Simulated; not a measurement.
# GeZr3O, PBE: a self-consistent calculation at fixed positions

Program: an electronic-structure code (development build), plane waves with its own PAW datasets. The cell is a known structure type with other elements put in, at an estimated volume. It was generated, and needn't be a real material.

## Input

Lengths are in Å, energies in eV and positions fractional. Keys for the starting density, mixing and convergence are left out.

```yaml
crystal:
  lattice:
    - [4.33511, 0.0, 0.0]
    - [0.0, 4.33511, 0.0]
    - [0.0, 0.0, 4.33511]
  atoms:
    - { symbol: Ge, position: [0.5, 0.5, 0.5] }
    - { symbol: Zr, position: [0.5, 0.0, 0.0] }
    - { symbol: Zr, position: [0.0, 0.5, 0.0] }
    - { symbol: Zr, position: [0.0, 0.0, 0.5] }
    - { symbol: O, position: [0.0, 0.0, 0.0] }
kpoints:
  mp_grid: { grid: [4, 4, 4], shift: [0.5, 0.5, 0.5] }
magnetization:
  spin_polarized: false
scf:
  occupations: { method: fermi_dirac, width: 0.0353 }
  lower_state_search: "off"
hamiltonian:
  pseudopotentials: { kind: paw }
  xc: pbe
basis:
  ecutwfc: 420
```

## Result

- Free energy: -17417.1408 eV per cell, -3483.4282 eV per atom (its zero depends on the PAW datasets)
- Energy extrapolated to zero smearing: -17417.1248 eV per cell
- Valence electrons: 56
- k-points at the start of the run: 4
- Spin: not polarised

Electrons near each atom are the smooth valence density's integral over a sphere (radii in Å: Ge 1.40, Zr 1.40, O 0.95). The spheres may overlap, only waves up to 11 Å⁻¹ are summed, and the values aren't ionic charges.

| Atom | Electrons |
|---|---|
| Ge 1 | 13.04 |
| Zr 2 | 10.36 |
| Zr 3 | 10.36 |
| Zr 4 | 10.36 |
| O 5 | 5.91 |

Long-wave Fourier components of the smooth valence density, as its integral over the cell times exp(-iG·r), in electrons:

| h k l | d, Å | Re | Im |
|---|---|---|---|
| 0 0 1 | 4.335 | 1.92 | 0.00 |
| 0 1 0 | 4.335 | 1.92 | 0.00 |
| 1 0 0 | 4.335 | 1.92 | 0.00 |
| 0 1 1 | 3.065 | 8.15 | 0.00 |
| 0 1 -1 | 3.065 | 8.15 | 0.00 |
| 1 0 1 | 3.065 | 8.15 | 0.00 |
| 1 0 -1 | 3.065 | 8.15 | 0.00 |
| 1 1 0 | 3.065 | 8.15 | 0.00 |
| 1 -1 0 | 3.065 | 8.15 | 0.00 |
| 1 1 1 | 2.503 | -18.8 | 0.00 |
| 1 1 -1 | 2.503 | -18.8 | 0.00 |
| 1 -1 1 | 2.503 | -18.8 | 0.00 |
| 1 -1 -1 | 2.503 | -18.8 | 0.00 |
| 0 0 2 | 2.168 | 22.1 | 0.00 |

This state isn't known to be the ground state.
